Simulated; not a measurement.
# IrCe2In8, PBE: a self-consistent calculation at fixed positions

Program: an electronic-structure code (development build), plane waves with its own PAW datasets. The cell is a slab in vacuum. It was generated, and needn't be a real material.

## Input

Lengths are in Å, energies in eV and positions fractional. Keys for the starting density, mixing and convergence are left out.

```yaml
crystal:
  lattice:
    - [12.257931, 0.0, 0.0]
    - [-0.028367, -4.515377, 0.0]
    - [0.0, 0.0, 17.152674]
  atoms:
    - { symbol: Ir, position: [0.491259, 0.994785, 0.053087] }
    - { symbol: Ce, position: [0.803416, 0.980847, 0.05334] }
    - { symbol: Ce, position: [0.187462, 0.022009, 0.071609] }
    - { symbol: In, position: [0.011565, 0.002468, 0.207386] }
    - { symbol: In, position: [0.988838, 0.47202, 0.070805] }
    - { symbol: In, position: [0.629952, 0.487103, 0.06573] }
    - { symbol: In, position: [0.624107, 0.061812, 0.211061] }
    - { symbol: In, position: [0.37209, 0.453914, 0.064812] }
    - { symbol: In, position: [0.368537, 0.975981, 0.198299] }
    - { symbol: In, position: [0.818605, 0.463819, 0.190572] }
    - { symbol: In, position: [0.212939, 0.462335, 0.195847] }
kpoints:
  mp_grid: { grid: [2, 4, 1], shift: [0.0, 0.5, 0.0] }
magnetization:
  spin_polarized: false
scf:
  occupations: { method: fermi_dirac }
  lower_state_search: "off"
hamiltonian:
  pseudopotentials: { kind: paw }
  xc: pbe
basis:
  ecutwfc: 420
```

## Result

- Free energy: -69865.8968 eV per cell, -6351.4452 eV per atom (its zero depends on the PAW datasets)
- Energy extrapolated to zero smearing: -69865.5554 eV per cell
- Valence electrons: 145
- k-points at the start of the run: 4
- Spin: not polarised

Electrons near each atom are the smooth valence density's integral over a sphere (radii in Å: Ir 1.40, Ce 1.40, In 1.40). The spheres may overlap, only waves up to 11 Å⁻¹ are summed, and the values aren't ionic charges.

| Atom | Electrons |
|---|---|
| Ir 1 | 15.80 |
| Ce 2 | 9.34 |
| Ce 3 | 9.40 |
| In 4 | 11.37 |
| In 5 | 11.53 |
| In 6 | 11.54 |
| In 7 | 11.33 |
| In 8 | 11.64 |
| In 9 | 11.44 |
| In 10 | 11.45 |
| In 11 | 11.51 |

Long-wave Fourier components of the smooth valence density, as its integral over the cell times exp(-iG·r), in electrons:

| h k l | d, Å | Re | Im |
|---|---|---|---|
| 0 0 1 | 17.153 | 91.4 | -90.6 |
| 1 0 0 | 12.258 | -10.1 | -1.81 |
| 1 0 1 | 9.973 | -14.1 | 0.51 |
| 1 0 -1 | 9.973 | -8.70 | -1.12 |
| 0 0 2 | 8.576 | 2.54 | -86.3 |
| 1 0 2 | 7.027 | -15.7 | 7.65 |
| 1 0 -2 | 7.027 | -10.1 | -2.00 |
| 2 0 0 | 6.129 | 4.33 | 4.25 |
| 2 0 1 | 5.771 | 8.76 | 6.56 |
| 2 0 -1 | 5.771 | 5.70 | 2.02 |
| 0 0 3 | 5.718 | -19.0 | -27.9 |
| 1 0 3 | 5.182 | -10.7 | 15.0 |
| 1 0 -3 | 5.182 | -10.6 | -6.22 |
| 2 0 2 | 4.987 | 15.8 | 1.23 |

This state isn't known to be the ground state.
